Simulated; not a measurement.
# Se4Au3As, PBE: a self-consistent calculation at fixed positions

Program: an electronic-structure code (development build), plane waves with its own PAW datasets. The cell is a crystal's, with a point defect. It was generated, and needn't be a real material.

## Input

Lengths are in Å, energies in eV and positions fractional. Keys for the starting density, mixing and convergence are left out.

```yaml
crystal:
  lattice:
    - [6.505392, 3.681486, 0.016914]
    - [-2.127857, 3.611152, 0.031731]
    - [-0.009692, 0.042339, 5.41435]
  atoms:
    - { symbol: Se, position: [0.137111, 0.479052, 0.238149] }
    - { symbol: Se, position: [0.688653, 0.977333, 0.248668] }
    - { symbol: Se, position: [0.336365, 0.071984, 0.774133] }
    - { symbol: Se, position: [0.824972, 0.47956, 0.728099] }
    - { symbol: Au, position: [0.01513, 0.038123, 0.007441] }
    - { symbol: Au, position: [0.488351, 0.503783, 0.947855] }
    - { symbol: As, position: [0.021431, 0.993901, 0.491986] }
    - { symbol: Au, position: [0.501409, 0.474849, 0.479146] }
kpoints:
  mp_grid: { grid: [3, 4, 4], shift: [0.0, 0.0, 0.0] }
magnetization:
  spin_polarized: false
scf:
  occupations: { method: fermi_dirac }
  lower_state_search: "off"
hamiltonian:
  pseudopotentials: { kind: paw }
  xc: pbe
basis:
  ecutwfc: 420
```

## Result

- Free energy: -66177.8143 eV per cell, -8272.2268 eV per atom (its zero depends on the PAW datasets)
- Energy extrapolated to zero smearing: -66177.7261 eV per cell
- Valence electrons: 136
- k-points at the start of the run: 26
- Spin: not polarised

Electrons near each atom are the smooth valence density's integral over a sphere (radii in Å: Se 1.40, Au 1.40, As 1.40). The spheres may overlap, only waves up to 11 Å⁻¹ are summed, and the values aren't ionic charges.

| Atom | Electrons |
|---|---|
| Se 1 | 15.06 |
| Se 2 | 14.81 |
| Se 3 | 15.12 |
| Se 4 | 14.84 |
| Au 5 | 17.92 |
| Au 6 | 17.95 |
| As 7 | 13.86 |
| Au 8 | 17.85 |

Long-wave Fourier components of the smooth valence density, as its integral over the cell times exp(-iG·r), in electrons:

| h k l | d, Å | Re | Im |
|---|---|---|---|
| 1 0 0 | 7.474 | -0.62 | -1.59 |
| 0 0 1 | 5.414 | 3.85 | 1.44 |
| 1 0 1 | 4.394 | 4.30 | -13.4 |
| 1 0 -1 | 4.374 | 0.41 | 3.60 |
| 0 1 0 | 4.190 | -4.23 | -12.1 |
| 2 0 0 | 3.737 | 28.0 | -3.68 |
| 1 -1 0 | 3.683 | 33.8 | -1.06 |
| 1 1 0 | 3.628 | 21.3 | -2.25 |
| 0 1 1 | 3.339 | 10.6 | -6.46 |
| 0 1 -1 | 3.289 | -1.55 | 2.78 |
| 2 0 1 | 3.082 | -36.6 | 0.94 |
| 2 0 -1 | 3.068 | 38.9 | 2.37 |
| 1 -1 -1 | 3.061 | -37.3 | 4.10 |
| 1 1 1 | 3.036 | 31.8 | -0.74 |

This state isn't known to be the ground state.
